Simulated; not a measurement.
# W2Cl7S2, PBE: a self-consistent calculation at fixed positions

Program: an electronic-structure code (development build), plane waves with its own PAW datasets. The cell is a crystal's, with a point defect. It was generated, and needn't be a real material.

## Input

Lengths are in Å, energies in eV and positions fractional. Keys for the starting density, mixing and convergence are left out.

```yaml
crystal:
  lattice:
    - [8.273313, -0.009917, 0.001956]
    - [-2.212533, 5.651393, -0.002538]
    - [-1.707247, -0.14094, 6.700544]
  atoms:
    - { symbol: W, position: [0.790958, 0.117055, 0.255721] }
    - { symbol: W, position: [0.217353, 0.859296, 0.760214] }
    - { symbol: Cl, position: [0.52753, 0.09422, 0.273806] }
    - { symbol: Cl, position: [0.47178, 0.917518, 0.736592] }
    - { symbol: Cl, position: [0.071864, 0.117707, 0.335756] }
    - { symbol: Cl, position: [0.926225, 0.895295, 0.657709] }
    - { symbol: S, position: [0.705236, 0.313212, 0.978028] }
    - { symbol: S, position: [0.2807, 0.689418, 0.028428] }
    - { symbol: Cl, position: [0.704796, 0.429832, 0.454828] }
    - { symbol: Cl, position: [0.290761, 0.542714, 0.552236] }
    - { symbol: Cl, position: [0.891882, 0.74332, 0.152587] }
kpoints:
  mp_grid: { grid: [3, 3, 3], shift: [0.5, 0.5, 0.0] }
magnetization:
  spin_polarized: false
scf:
  occupations: { method: fermi_dirac }
  lower_state_search: "off"
hamiltonian:
  pseudopotentials: { kind: paw }
  xc: pbe
basis:
  ecutwfc: 420
```

## Result

- Free energy: -30126.3578 eV per cell, -2738.7598 eV per atom (its zero depends on the PAW datasets)
- Energy extrapolated to zero smearing: -30126.2440 eV per cell
- Valence electrons: 89
- k-points at the start of the run: 14
- Spin: not polarised

Electrons near each atom are the smooth valence density's integral over a sphere (radii in Å: W 1.40, Cl 1.28, S 1.32). The spheres may overlap, only waves up to 11 Å⁻¹ are summed, and the values aren't ionic charges.

| Atom | Electrons |
|---|---|
| W 1 | 12.44 |
| W 2 | 12.69 |
| Cl 3 | 6.41 |
| Cl 4 | 6.50 |
| Cl 5 | 6.32 |
| Cl 6 | 6.20 |
| S 7 | 5.19 |
| S 8 | 5.40 |
| Cl 9 | 6.17 |
| Cl 10 | 6.12 |
| Cl 11 | 6.12 |

Long-wave Fourier components of the smooth valence density, as the integral over the cell of the density times exp(-iG·r), in electrons:

| h k l | d, Å | Re | Im |
|---|---|---|---|
| 1 0 0 | 7.479 | 3.70 | 3.75 |
| 0 0 1 | 6.701 | -5.50 | -5.00 |
| 1 0 -1 | 5.711 | -25.2 | 5.21 |
| 0 1 0 | 5.647 | 19.1 | 5.31 |
| 1 -1 0 | 5.575 | -16.9 | -3.56 |
| 1 -1 -1 | 4.657 | -18.2 | 0.36 |
| 1 0 1 | 4.489 | 21.3 | -3.28 |
| 0 1 -1 | 4.365 | 21.8 | 5.50 |
| 0 1 1 | 4.273 | -19.2 | 3.86 |
| 1 -1 1 | 3.991 | 0.94 | -7.00 |
| 1 1 0 | 3.884 | 22.2 | 5.17 |
| 2 -1 0 | 3.814 | 19.7 | 1.97 |
| 2 0 0 | 3.740 | -14.9 | 4.66 |
| 2 -1 -1 | 3.697 | -0.96 | 2.95 |

This state isn't known to be the ground state.
